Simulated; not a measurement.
# NMg2Li2C2, r2SCAN: a self-consistent calculation at fixed positions

Program: an electronic-structure code (development build), plane waves with its own PAW datasets. The cell is a known structure type with other elements put in, at an estimated volume. It was generated, and needn't be a real material.

## Input

Lengths are in Å, energies in eV and positions fractional. Keys for the starting density, mixing and convergence are left out.

```yaml
crystal:
  lattice:
    - [3.890411, 0.0, 0.0]
    - [-1.945206, 3.369196, 0.0]
    - [0.0, -2.246128, 7.358029]
  atoms:
    - { symbol: "N", position: [0.0, 0.0, 0.0] }
    - { symbol: Mg, position: [0.86435, 0.7287, 0.59305] }
    - { symbol: Mg, position: [0.13565, 0.2713, 0.40695] }
    - { symbol: Li, position: [0.4296, 0.8592, 0.2888] }
    - { symbol: Li, position: [0.5704, 0.1408, 0.7112] }
    - { symbol: C, position: [0.75706, 0.51412, 0.27118] }
    - { symbol: C, position: [0.24294, 0.48588, 0.72882] }
kpoints:
  mp_grid: { grid: [5, 6, 3], shift: [0.0, 0.5, 0.0] }
magnetization:
  spin_polarized: false
scf:
  occupations: { method: fermi_dirac, width: 0.0356 }
  lower_state_search: "off"
hamiltonian:
  pseudopotentials: { kind: paw }
  xc: r2scan
basis:
  ecutwfc: 500
```

## Result

- Free energy: -5139.0167 eV per cell, -734.1452 eV per atom (its zero depends on the PAW datasets)
- Energy extrapolated to zero smearing: -5139.0061 eV per cell
- Valence electrons: 39
- k-points at the start of the run: 45
- Spin: not polarised

Electrons near each atom are the smooth valence density's integral over a sphere (radii in Å: N 1.02, Mg 1.40, Li 1.40, C 1.06). The spheres may overlap, only waves up to 11 Å⁻¹ are summed, and the values aren't ionic charges.

| Atom | Electrons |
|---|---|
| N 1 | 4.07 |
| Mg 2 | 9.25 |
| Mg 3 | 9.25 |
| Li 4 | 3.08 |
| Li 5 | 3.08 |
| C 6 | 3.34 |
| C 7 | 3.34 |

Long-wave Fourier components of the smooth valence density, as its integral over the cell times exp(-iG·r), in electrons:

| h k l | d, Å | Re | Im |
|---|---|---|---|
| 0 0 1 | 7.358 | -12.9 | 0.00 |
| 0 0 2 | 3.679 | 0.73 | 0.00 |
| 1 0 0 | 3.331 | 9.92 | 0.00 |
| 1 -1 0 | 3.331 | 9.92 | 0.00 |
| 0 1 -1 | 3.331 | 9.92 | 0.00 |
| 1 0 -1 | 3.222 | -1.13 | 0.00 |
| 1 -1 1 | 3.222 | -1.13 | 0.00 |
| 0 1 0 | 3.222 | -1.15 | 0.00 |
| 1 0 1 | 2.876 | -6.72 | 0.00 |
| 1 -1 -1 | 2.876 | -6.72 | 0.00 |
| 0 1 -2 | 2.876 | -6.71 | 0.00 |
| 1 0 -2 | 2.678 | 0.06 | 0.00 |
| 1 -1 2 | 2.678 | 0.05 | 0.00 |
| 0 1 1 | 2.678 | 0.05 | 0.00 |

This state isn't known to be the ground state.
